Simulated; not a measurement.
# Sr2H2F2, a composed functional: a self-consistent calculation at fixed positions

Program: an electronic-structure code (development build), plane waves with its own PAW datasets. The cell is a known structure type with other elements put in, at an estimated volume. It was generated, and needn't be a real material.

## Input

Lengths are in Å, energies in eV and positions fractional. Keys for the starting density, mixing and convergence are left out.

```yaml
crystal:
  lattice:
    - [3.695899, 0.0, 0.0]
    - [0.0, 3.695899, 0.0]
    - [0.0, 0.0, 6.274915]
  atoms:
    - { symbol: Sr, position: [0.0, 0.5, 0.199] }
    - { symbol: Sr, position: [0.5, 0.0, 0.801] }
    - { symbol: H, position: [0.0, 0.0, 0.0] }
    - { symbol: H, position: [0.5, 0.5, 0.0] }
    - { symbol: F, position: [0.0, 0.5, 0.66] }
    - { symbol: F, position: [0.5, 0.0, 0.34] }
kpoints:
  mp_grid: { grid: [5, 5, 3], shift: [0.5, 0.5, 0.0] }
magnetization:
  spin_polarized: false
scf:
  occupations: { method: fermi_dirac }
  lower_state_search: "off"
hamiltonian:
  pseudopotentials: { kind: paw }
  xc: { exchange: { b88: 0.12, rpbe: 0.88 }, correlation: pbe }
basis:
  ecutwfc: 420
```

## Result

- Free energy: -8762.7464 eV per cell, -1460.4577 eV per atom (its zero depends on the PAW datasets)
- Energy extrapolated to zero smearing: -8762.7464 eV per cell
- Valence electrons: 36
- k-points at the start of the run: 12
- Spin: not polarised

Electrons near each atom are the smooth valence density's integral over a sphere (radii in Å: Sr 1.40, H 0.66, F 0.96). The spheres may overlap, only waves up to 11 Å⁻¹ are summed, and the values aren't ionic charges.

| Atom | Electrons |
|---|---|
| Sr 1 | 8.11 |
| Sr 2 | 8.11 |
| H 3 | 0.75 |
| H 4 | 0.75 |
| F 5 | 6.68 |
| F 6 | 6.68 |

Long-wave Fourier components of the smooth valence density, as its integral over the cell times exp(-iG·r), in electrons:

| h k l | d, Å | Re | Im |
|---|---|---|---|
| 0 0 1 | 6.275 | -0.07 | 0.00 |
| 0 1 1 | 3.185 | 0.00 | -0.17 |
| 0 1 -1 | 3.185 | 0.00 | 0.17 |
| 1 0 1 | 3.185 | 0.00 | 0.17 |
| 1 0 -1 | 3.185 | 0.00 | -0.17 |
| 0 0 2 | 3.138 | -10.9 | 0.00 |
| 1 1 0 | 2.613 | -16.5 | 0.00 |
| 1 -1 0 | 2.613 | -16.5 | 0.00 |
| 1 1 1 | 2.413 | 4.46 | 0.00 |
| 1 1 -1 | 2.413 | 4.46 | 0.00 |
| 1 -1 1 | 2.413 | 4.46 | 0.00 |
| 1 -1 -1 | 2.413 | 4.46 | 0.00 |
| 0 1 2 | 2.392 | 0.00 | 12.6 |
| 0 1 -2 | 2.392 | 0.00 | -12.6 |

This state isn't known to be the ground state.
